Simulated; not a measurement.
# Dy4B8C8, LDA: a self-consistent calculation at fixed positions

Program: an electronic-structure code (development build), plane waves with its own PAW datasets. The cell is a slab in vacuum. It was generated, and needn't be a real material.

## Input

Lengths are in Å, energies in eV and positions fractional. Keys for the starting density, mixing and convergence are left out.

```yaml
crystal:
  lattice:
    - [5.268126, 0.0, 0.0]
    - [0.050354, -6.380462, 0.0]
    - [0.0, 0.0, 16.214732]
  atoms:
    - { symbol: Dy, position: [0.027041, 0.926761, 0.045983] }
    - { symbol: Dy, position: [0.990818, 0.617833, 0.219958] }
    - { symbol: Dy, position: [0.485033, 0.273072, 0.124033] }
    - { symbol: Dy, position: [0.503953, 0.971209, 0.306611] }
    - { symbol: B, position: [0.828134, 0.335889, 0.021364] }
    - { symbol: B, position: [0.849651, 0.022351, 0.195522] }
    - { symbol: B, position: [0.372752, 0.854146, 0.153261] }
    - { symbol: B, position: [0.359242, 0.575814, 0.334153] }
    - { symbol: B, position: [0.138151, 0.530505, 0.065842] }
    - { symbol: B, position: [0.163586, 0.207282, 0.246266] }
    - { symbol: B, position: [0.647548, 0.66701, 0.101092] }
    - { symbol: B, position: [0.63452, 0.360543, 0.286638] }
    - { symbol: C, position: [0.664914, 0.873356, 0.167931] }
    - { symbol: C, position: [0.649134, 0.601321, 0.332818] }
    - { symbol: C, position: [0.175782, 0.310941, 0.013466] }
    - { symbol: C, position: [0.177433, 0.014521, 0.188161] }
    - { symbol: C, position: [0.33898, 0.686766, 0.106903] }
    - { symbol: C, position: [0.341206, 0.351295, 0.278866] }
    - { symbol: C, position: [0.82672, 0.53342, 0.069001] }
    - { symbol: C, position: [0.844865, 0.226276, 0.254165] }
kpoints:
  mp_grid: { grid: [4, 3, 1], shift: [0.0, 0.5, 0.0] }
magnetization:
  spin_polarized: false
scf:
  occupations: { method: fermi_dirac }
  lower_state_search: "off"
hamiltonian:
  pseudopotentials: { kind: paw }
  xc: lda
basis:
  ecutwfc: 420
```

## Result

- Free energy: -44687.2481 eV per cell, -2234.3624 eV per atom (its zero depends on the PAW datasets)
- Energy extrapolated to zero smearing: -44685.8029 eV per cell
- Valence electrons: 136
- k-points at the start of the run: 7
- Spin: not polarised

Electrons near each atom are the smooth valence density's integral over a sphere (radii in Å: Dy 1.40, B 1.15, C 1.06). The spheres may overlap, only waves up to 11 Å⁻¹ are summed, and the values aren't ionic charges.

| Atom | Electrons |
|---|---|
| Dy 1 | 18.02 |
| Dy 2 | 18.04 |
| Dy 3 | 18.09 |
| Dy 4 | 18.06 |
| B 5 | 3.05 |
| B 6 | 3.81 |
| B 7 | 4.44 |
| B 8 | 3.07 |
| B 9 | 3.51 |
| B 10 | 3.97 |
| B 11 | 3.91 |
| B 12 | 3.75 |
| C 13 | 4.38 |
| C 14 | 3.83 |
| C 15 | 3.64 |
| C 16 | 4.26 |
| C 17 | 4.52 |
| C 18 | 4.34 |
| C 19 | 4.53 |
| C 20 | 4.21 |

Long-wave Fourier components of the smooth valence density, as its integral over the cell times exp(-iG·r), in electrons:

| h k l | d, Å | Re | Im |
|---|---|---|---|
| 0 0 1 | 16.215 | 49.3 | -96.4 |
| 0 0 2 | 8.107 | -26.5 | -37.7 |
| 0 1 0 | 6.380 | 8.47 | 2.92 |
| 0 1 1 | 5.937 | 5.81 | -6.48 |
| 0 1 -1 | 5.937 | -1.00 | 1.41 |
| 0 0 3 | 5.405 | 8.04 | -2.65 |
| 1 0 0 | 5.268 | -1.96 | -3.06 |
| 0 1 2 | 5.014 | 0.29 | 0.50 |
| 0 1 -2 | 5.014 | 6.09 | -6.65 |
| 1 0 1 | 5.010 | 16.9 | 4.70 |
| 1 0 -1 | 5.010 | 16.8 | -14.8 |
| 1 0 2 | 4.417 | 10.7 | -15.7 |
| 1 0 -2 | 4.417 | 18.2 | 7.27 |
| 0 1 3 | 4.124 | 10.2 | -0.15 |

This state isn't known to be the ground state.
